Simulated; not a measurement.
# Ba2O6NaNi, PBE with spin-orbit coupling: a self-consistent calculation at fixed positions

Program: an electronic-structure code (development build), plane waves with its own PAW datasets. The cell is a known structure type with other elements put in, then strained and with its atoms displaced. It was generated, and needn't be a real material.

## Input

Lengths are in Å, energies in eV and positions fractional. Keys for the starting density, mixing and convergence are left out.

```yaml
crystal:
  lattice:
    - [-0.015119, 4.147435, 4.110977]
    - [4.136015, -0.0176, 4.113458]
    - [4.135057, 4.148958, -0.016642]
  atoms:
    - { symbol: Ba, position: [0.222369, 0.272377, 0.26125] }
    - { symbol: Ba, position: [0.743462, 0.737266, 0.771389] }
    - { symbol: O, position: [0.767801, 0.261786, 0.198473] }
    - { symbol: O, position: [0.206982, 0.762878, 0.238388] }
    - { symbol: O, position: [0.22809, 0.755456, 0.781801] }
    - { symbol: O, position: [0.778662, 0.249173, 0.737785] }
    - { symbol: O, position: [0.250228, 0.228449, 0.761287] }
    - { symbol: O, position: [0.755736, 0.790566, 0.21928] }
    - { symbol: Na, position: [0.501687, 0.499635, 0.499563] }
    - { symbol: Ni, position: [0.005557, 0.980949, 0.02813] }
kpoints:
  mp_grid: { grid: [4, 4, 4], shift: [0.5, 0.5, 0.0] }
magnetization:
  noncollinear: true
  spin_orbit: true
scf:
  occupations: { method: fermi_dirac }
hamiltonian:
  pseudopotentials: { kind: paw_fr }
  xc: pbe
basis:
  ecutwfc: 420
```

## Result

- Free energy: -22638.5001 eV per cell, -2263.8500 eV per atom (its zero depends on the PAW datasets)
- Energy extrapolated to zero smearing: -22638.2645 eV per cell
- Valence electrons: 83
- k-points at the start of the run: 32
- Spin: spinor wavefunctions, with every site's spin moment under 0.01 μB

Electrons near each atom are the smooth valence density's integral over a sphere (radii in Å: Ba 1.40, O 0.95, Na 1.40, Ni 1.38). The spheres may overlap, only waves up to 11 Å⁻¹ are summed, and the values aren't ionic charges.

| Atom | Electrons |
|---|---|
| Ba 1 | 7.37 |
| Ba 2 | 7.36 |
| O 3 | 5.51 |
| O 4 | 5.61 |
| O 5 | 5.48 |
| O 6 | 5.45 |
| O 7 | 5.46 |
| O 8 | 5.53 |
| Na 9 | 8.75 |
| Ni 10 | 18.79 |

Long-wave Fourier components of the smooth valence density, as its integral over the cell times exp(-iG·r), in electrons:

| h k l | d, Å | Re | Im |
|---|---|---|---|
| 0 1 0 | 4.789 | 8.74 | 1.72 |
| 0 0 1 | 4.787 | 12.2 | -2.50 |
| 1 0 0 | 4.785 | 12.7 | -0.24 |
| 1 1 1 | 4.762 | 12.0 | -1.20 |
| 1 0 1 | 4.157 | 21.9 | -3.30 |
| 0 1 1 | 4.143 | 22.4 | 0.94 |
| 1 1 0 | 4.120 | 22.0 | 0.83 |
| 1 -1 0 | 2.940 | 17.5 | -2.18 |
| 0 1 -1 | 2.933 | 17.1 | 5.37 |
| 1 1 2 | 2.929 | 17.9 | -6.04 |
| 1 0 -1 | 2.927 | 17.8 | 3.99 |
| 2 1 1 | 2.920 | 18.1 | -1.67 |
| 1 2 1 | 2.917 | 17.7 | 1.32 |
| 1 -1 1 | 2.509 | 5.39 | -4.06 |

A later search on this cell and these settings reached a state 21 meV per atom lower, so the state above isn't the ground state.
